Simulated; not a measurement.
# Ir2Bi4S8, PBE +U: a self-consistent calculation at fixed positions

Program: an electronic-structure code (development build), plane waves with its own PAW datasets. The cell is a known structure type with other elements put in, then strained and with its atoms displaced. It was generated, and needn't be a real material.

## Input

Lengths are in Å, energies in eV and positions fractional. Keys for the starting density, mixing and convergence are left out.

```yaml
crystal:
  lattice:
    - [-0.008512, 7.676297, -0.021059]
    - [3.236959, -1.939789, 6.220574]
    - [6.686295, -0.007392, 0.007016]
  atoms:
    - { symbol: Ir, position: [0.23304, 0.97347, 0.516109], spin: 1.0 }
    - { symbol: Ir, position: [0.738317, 0.023571, 0.496994], spin: -1.0 }
    - { symbol: Bi, position: [0.10149, 0.457601, 0.759159] }
    - { symbol: Bi, position: [0.647308, 0.489239, 0.782619] }
    - { symbol: Bi, position: [0.365022, 0.491624, 0.231213] }
    - { symbol: Bi, position: [0.865921, 0.536901, 0.242582] }
    - { symbol: S, position: [0.451968, 0.72488, 0.473601] }
    - { symbol: S, position: [0.953865, 0.743964, 0.469006] }
    - { symbol: S, position: [0.047137, 0.26348, 0.54243] }
    - { symbol: S, position: [0.557256, 0.217774, 0.528723] }
    - { symbol: S, position: [0.173684, 0.795832, 0.953268] }
    - { symbol: S, position: [0.668277, 0.763276, 0.916483] }
    - { symbol: S, position: [0.307637, 0.231682, 0.083637] }
    - { symbol: S, position: [0.789751, 0.219835, 0.058961] }
kpoints:
  mp_grid: { grid: [3, 3, 3], shift: [0.0, 0.0, 0.0] }
magnetization:
  spin_polarized: true
scf:
  occupations: { method: gaussian, width: 0.0893 }
hamiltonian:
  pseudopotentials: { kind: paw }
  xc: pbe
  hubbard:
    sites: [{ species: Ir, l: d, u_eff: 3.24 }]
    projectors: all-electron-ortho-atomic
basis:
  ecutwfc: 420
```

## Result

- Free energy: -80667.5550 eV per cell, -5761.9682 eV per atom (its zero depends on the PAW datasets)
- Energy extrapolated to zero smearing: -80667.5494 eV per cell
- Valence electrons: 142
- k-points at the start of the run: 14
- Spin: collinear
- Total spin moment of the cell: about 0.1 μB

Electrons near each atom are the smooth valence density's integral over a sphere (radii in Å: Ir 1.40, Bi 1.40, S 1.32). The spheres may overlap, only waves up to 11 Å⁻¹ are summed, and the values aren't ionic charges. The spin moments are the program's own, from other spheres that don't overlap.

| Atom | Electrons | Spin moment, μB |
|---|---|---|
| Ir 1 | 15.67 | 0.64 |
| Ir 2 | 15.81 | -0.55 |
| Bi 3 | 12.82 | -0.01 |
| Bi 4 | 12.84 | 0.00 |
| Bi 5 | 12.79 | -0.01 |
| Bi 6 | 12.76 | 0.00 |
| S 7 | 5.25 | 0.05 |
| S 8 | 5.43 | 0.00 |
| S 9 | 5.41 | 0.01 |
| S 10 | 5.39 | 0.00 |
| S 11 | 5.19 | 0.00 |
| S 12 | 5.36 | 0.00 |
| S 13 | 5.35 | 0.00 |
| S 14 | 5.32 | 0.00 |

Long-wave Fourier components of the smooth valence density, as its integral over the cell times exp(-iG·r), in electrons:

| h k l | d, Å | Re | Im |
|---|---|---|---|
| 1 0 0 | 7.323 | 2.53 | 2.94 |
| 0 1 0 | 6.212 | -16.7 | -1.66 |
| 0 0 1 | 5.928 | -25.3 | 1.07 |
| 0 1 1 | 5.847 | -28.6 | 0.99 |
| 1 -1 0 | 5.646 | -2.92 | -2.96 |
| 1 0 1 | 4.951 | -3.77 | 3.17 |
| 1 -1 -1 | 4.938 | 7.23 | 1.18 |
| 1 0 -1 | 4.327 | -0.31 | -2.02 |
| 1 1 1 | 4.273 | 7.05 | -2.79 |
| 1 1 0 | 4.161 | -0.40 | -1.25 |
| 2 -1 0 | 3.673 | -19.5 | -7.28 |
| 2 0 0 | 3.661 | -23.2 | -5.77 |
| 1 -1 1 | 3.566 | 4.22 | -4.40 |
| 0 1 -1 | 3.547 | -25.5 | -1.80 |

This state isn't known to be the ground state.
